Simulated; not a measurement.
# K2S8Lu2Si2, r2SCAN: a self-consistent calculation at fixed positions

Program: an electronic-structure code (development build), plane waves with its own PAW datasets. The cell is a known structure type with other elements put in, at an estimated volume. It was generated, and needn't be a real material.

## Input

Lengths are in Å, energies in eV and positions fractional. Keys for the starting density, mixing and convergence are left out.

```yaml
crystal:
  lattice:
    - [6.368079, 0.0, 0.0]
    - [0.0, 6.437042, 0.0]
    - [-2.55296, 0.0, 8.081696]
  atoms:
    - { symbol: K, position: [0.7217, 0.25, 0.9329] }
    - { symbol: K, position: [0.2783, 0.75, 0.0671] }
    - { symbol: S, position: [0.0005, 0.9982, 0.2732] }
    - { symbol: S, position: [0.9995, 0.4982, 0.7268] }
    - { symbol: S, position: [0.9995, 0.0018, 0.7268] }
    - { symbol: S, position: [0.0005, 0.5018, 0.2732] }
    - { symbol: Lu, position: [0.76945, 0.25, 0.44972] }
    - { symbol: Lu, position: [0.23055, 0.75, 0.55028] }
    - { symbol: Si, position: [0.212, 0.25, 0.3124] }
    - { symbol: Si, position: [0.788, 0.75, 0.6876] }
    - { symbol: S, position: [0.4082, 0.25, 0.1634] }
    - { symbol: S, position: [0.5918, 0.75, 0.8366] }
    - { symbol: S, position: [0.3908, 0.25, 0.5621] }
    - { symbol: S, position: [0.6092, 0.75, 0.4379] }
kpoints:
  mp_grid: { grid: [3, 3, 3], shift: [0.5, 0.0, 0.0] }
magnetization:
  spin_polarized: false
scf:
  occupations: { method: gaussian, width: 0.0125 }
  lower_state_search: "off"
hamiltonian:
  pseudopotentials: { kind: paw }
  xc: r2scan
basis:
  ecutwfc: 500
```

## Result

- Free energy: -41118.5197 eV per cell, -2937.0371 eV per atom (its zero depends on the PAW datasets)
- Energy extrapolated to zero smearing: -41118.5197 eV per cell
- Valence electrons: 124
- k-points at the start of the run: 10
- Spin: not polarised

Electrons near each atom are the smooth valence density's integral over a sphere (radii in Å: K 1.40, S 1.32, Lu 1.40, Si 1.40). The spheres may overlap, only waves up to 11 Å⁻¹ are summed, and the values aren't ionic charges.

| Atom | Electrons |
|---|---|
| K 1 | 7.83 |
| K 2 | 7.83 |
| S 3 | 5.53 |
| S 4 | 5.53 |
| S 5 | 5.53 |
| S 6 | 5.53 |
| Lu 7 | 22.63 |
| Lu 8 | 22.63 |
| Si 9 | 4.55 |
| Si 10 | 4.55 |
| S 11 | 5.53 |
| S 12 | 5.53 |
| S 13 | 5.49 |
| S 14 | 5.49 |

Long-wave Fourier components of the smooth valence density, as its integral over the cell times exp(-iG·r), in electrons:

| h k l | d, Å | Re | Im |
|---|---|---|---|
| 0 0 1 | 8.082 | -39.6 | 0.00 |
| 1 0 0 | 6.072 | 7.90 | 0.00 |
| 1 0 -1 | 5.759 | -8.40 | 0.00 |
| 0 1 1 | 5.035 | -16.1 | 0.00 |
| 0 1 -1 | 5.035 | 16.1 | 0.00 |
| 1 1 0 | 4.417 | 39.3 | 0.00 |
| 1 -1 0 | 4.417 | -39.3 | 0.00 |
| 1 1 -1 | 4.292 | -22.7 | 0.00 |
| 1 -1 -1 | 4.292 | 22.7 | 0.00 |
| 1 0 1 | 4.275 | -5.52 | 0.00 |
| 0 0 2 | 4.041 | 24.4 | 0.00 |
| 1 0 -2 | 3.959 | 22.5 | 0.00 |
| 1 1 1 | 3.561 | -21.5 | 0.00 |
| 1 -1 1 | 3.561 | 21.5 | 0.00 |

This state isn't known to be the ground state.
